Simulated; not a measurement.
# Cu2Dy2Hf2, r2SCAN: a self-consistent calculation at fixed positions

Program: an electronic-structure code (development build), plane waves with its own PAW datasets. The cell is a known structure type with other elements put in, then strained and with its atoms displaced. It was generated, and needn't be a real material.

## Input

Lengths are in Å, energies in eV and positions fractional. Keys for the starting density, mixing and convergence are left out.

```yaml
crystal:
  lattice:
    - [4.260045, 0.064208, 0.07943]
    - [-2.074416, 3.619164, -0.094473]
    - [0.142657, -0.11356, 8.037816]
  atoms:
    - { symbol: Cu, position: [0.343689, 0.689329, 0.247537], spin: 1.0 }
    - { symbol: Cu, position: [0.643227, 0.304624, 0.753368], spin: -1.0 }
    - { symbol: Dy, position: [0.994213, 0.004068, 0.00285], spin: 5.0 }
    - { symbol: Dy, position: [0.999656, 0.994426, 0.490277], spin: -5.0 }
    - { symbol: Hf, position: [0.343066, 0.667245, 0.74894], spin: 0.0 }
    - { symbol: Hf, position: [0.666309, 0.330037, 0.252313], spin: 0.0 }
kpoints:
  mp_grid: { grid: [5, 5, 3], shift: [0.0, 0.0, 0.5] }
magnetization:
  spin_polarized: true
scf:
  occupations: { method: fermi_dirac }
hamiltonian:
  pseudopotentials: { kind: paw }
  xc: r2scan
basis:
  ecutwfc: 500
```

## Result

- Free energy: -65963.0566 eV per cell, -10993.8428 eV per atom (its zero depends on the PAW datasets)
- Energy extrapolated to zero smearing: -65962.9082 eV per cell
- Valence electrons: 130
- k-points at the start of the run: 38
- Spin: collinear
- Total spin moment of the cell: about 0.0 μB

Electrons near each atom are the smooth valence density's integral over a sphere (radii in Å: Cu 1.40, Dy 1.40, Hf 1.40). The spheres may overlap, only waves up to 11 Å⁻¹ are summed, and the values aren't ionic charges. The spin moments are the program's own, from other spheres that don't overlap.

| Atom | Electrons | Spin moment, μB |
|---|---|---|
| Cu 1 | 19.05 | 0.00 |
| Cu 2 | 19.02 | 0.00 |
| Dy 3 | 17.90 | 4.79 |
| Dy 4 | 17.90 | -4.78 |
| Hf 5 | 24.16 | 0.00 |
| Hf 6 | 24.21 | 0.00 |

Long-wave Fourier components of the smooth valence density, as its integral over the cell times exp(-iG·r), in electrons:

| h k l | d, Å | Re | Im |
|---|---|---|---|
| 0 0 1 | 8.031 | 0.18 | -1.46 |
| 0 0 2 | 4.016 | -43.5 | 1.80 |
| 1 0 0 | 3.728 | -10.5 | 0.41 |
| 0 1 0 | 3.649 | -1.62 | -0.25 |
| 1 -1 0 | 3.628 | -7.50 | 0.72 |
| 1 0 1 | 3.403 | 6.84 | -2.65 |
| 1 -1 1 | 3.365 | -7.01 | 2.07 |
| 0 1 -1 | 3.360 | 3.76 | 0.02 |
| 1 0 -1 | 3.359 | -6.95 | 3.41 |
| 0 1 1 | 3.285 | -3.54 | -1.55 |
| 1 -1 -1 | 3.250 | 6.48 | 0.57 |
| 1 -1 2 | 2.756 | 55.9 | 0.88 |
| 1 0 2 | 2.756 | 55.6 | 1.40 |
| 0 1 -2 | 2.742 | 47.6 | -0.42 |

This state isn't known to be the ground state. An open f shell has many self-consistent states, and a run often ends in a higher one.
